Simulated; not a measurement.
# Y4Cr4O8, a composed functional: a self-consistent calculation at fixed positions

Program: an electronic-structure code (development build), plane waves with its own PAW datasets. The cell is a known structure type with other elements put in, at an estimated volume. It was generated, and needn't be a real material.

## Input

Lengths are in Å, energies in eV and positions fractional. Keys for the starting density, mixing and convergence are left out.

```yaml
crystal:
  lattice:
    - [-0.067008, 6.33181, 3.179568]
    - [4.732293, 0.0, 3.179568]
    - [4.866308, 0.0, -3.179568]
  atoms:
    - { symbol: "Y", position: [0.624, 0.688, 0.062] }
    - { symbol: "Y", position: [0.376, 0.312, 0.938] }
    - { symbol: Cr, position: [0.124, 0.438, 0.312] }
    - { symbol: Cr, position: [0.876, 0.562, 0.688] }
    - { symbol: "Y", position: [0.092, 0.954, 0.796] }
    - { symbol: "Y", position: [0.908, 0.046, 0.204] }
    - { symbol: O, position: [0.624, 0.938, 0.272] }
    - { symbol: O, position: [0.624, 0.438, 0.852] }
    - { symbol: O, position: [0.376, 0.062, 0.728] }
    - { symbol: O, position: [0.376, 0.562, 0.148] }
    - { symbol: Cr, position: [0.624, 0.188, 0.562] }
    - { symbol: Cr, position: [0.376, 0.812, 0.438] }
    - { symbol: O, position: [0.125, 0.1685, 0.0435] }
    - { symbol: O, position: [0.125, 0.7065, 0.5815] }
    - { symbol: O, position: [0.875, 0.8315, 0.9565] }
    - { symbol: O, position: [0.875, 0.2935, 0.4185] }
kpoints:
  mp_grid: { grid: [3, 4, 4], shift: [0.0, 0.0, 0.0] }
magnetization:
  spin_polarized: false
scf:
  occupations: { method: fermi_dirac, width: 0.0907 }
  lower_state_search: "off"
hamiltonian:
  pseudopotentials: { kind: paw }
  xc: { exchange: r2scan, correlation: pbe }
total_charge: -1
basis:
  ecutwfc: 500
```

## Result

- Free energy: -33508.0787 eV per cell, -2094.2549 eV per atom (its zero depends on the PAW datasets)
- Energy extrapolated to zero smearing: -33507.8544 eV per cell
- Valence electrons: 149
- k-points at the start of the run: 26
- Spin: not polarised

Electrons near each atom are the smooth valence density's integral over a sphere (radii in Å: Y 1.40, Cr 1.40, O 0.95). The spheres may overlap, only waves up to 11 Å⁻¹ are summed, and the values aren't ionic charges.

| Atom | Electrons |
|---|---|
| Y 1 | 9.42 |
| Y 2 | 9.42 |
| Cr 3 | 13.17 |
| Cr 4 | 13.17 |
| Y 5 | 9.46 |
| Y 6 | 9.46 |
| O 7 | 5.79 |
| O 8 | 5.79 |
| O 9 | 5.79 |
| O 10 | 5.79 |
| Cr 11 | 13.15 |
| Cr 12 | 13.15 |
| O 13 | 5.83 |
| O 14 | 5.83 |
| O 15 | 5.83 |
| O 16 | 5.83 |

Long-wave Fourier components of the smooth valence density, as its integral over the cell times exp(-iG·r), in electrons:

| h k l | d, Å | Re | Im |
|---|---|---|---|
| 1 0 0 | 6.332 | 2.16 | 0.00 |
| 0 0 1 | 4.931 | -5.59 | 0.00 |
| 1 0 -1 | 4.931 | 5.59 | 0.00 |
| 0 1 0 | 4.850 | -1.28 | 0.00 |
| 1 1 0 | 4.850 | -1.28 | 0.00 |
| 1 1 1 | 3.824 | -2.22 | 0.00 |
| 1 -1 -1 | 3.824 | 2.22 | 0.00 |
| 1 0 1 | 3.315 | -6.02 | 0.00 |
| 2 0 -1 | 3.315 | 6.02 | 0.00 |
| 1 -1 0 | 3.290 | -6.86 | 0.00 |
| 2 1 0 | 3.290 | -6.86 | 0.00 |
| 2 0 0 | 3.166 | 5.45 | 0.00 |
| 2 1 -1 | 2.841 | 1.12 | 0.00 |
| 0 1 -1 | 2.841 | -1.12 | 0.00 |

This state isn't known to be the ground state.
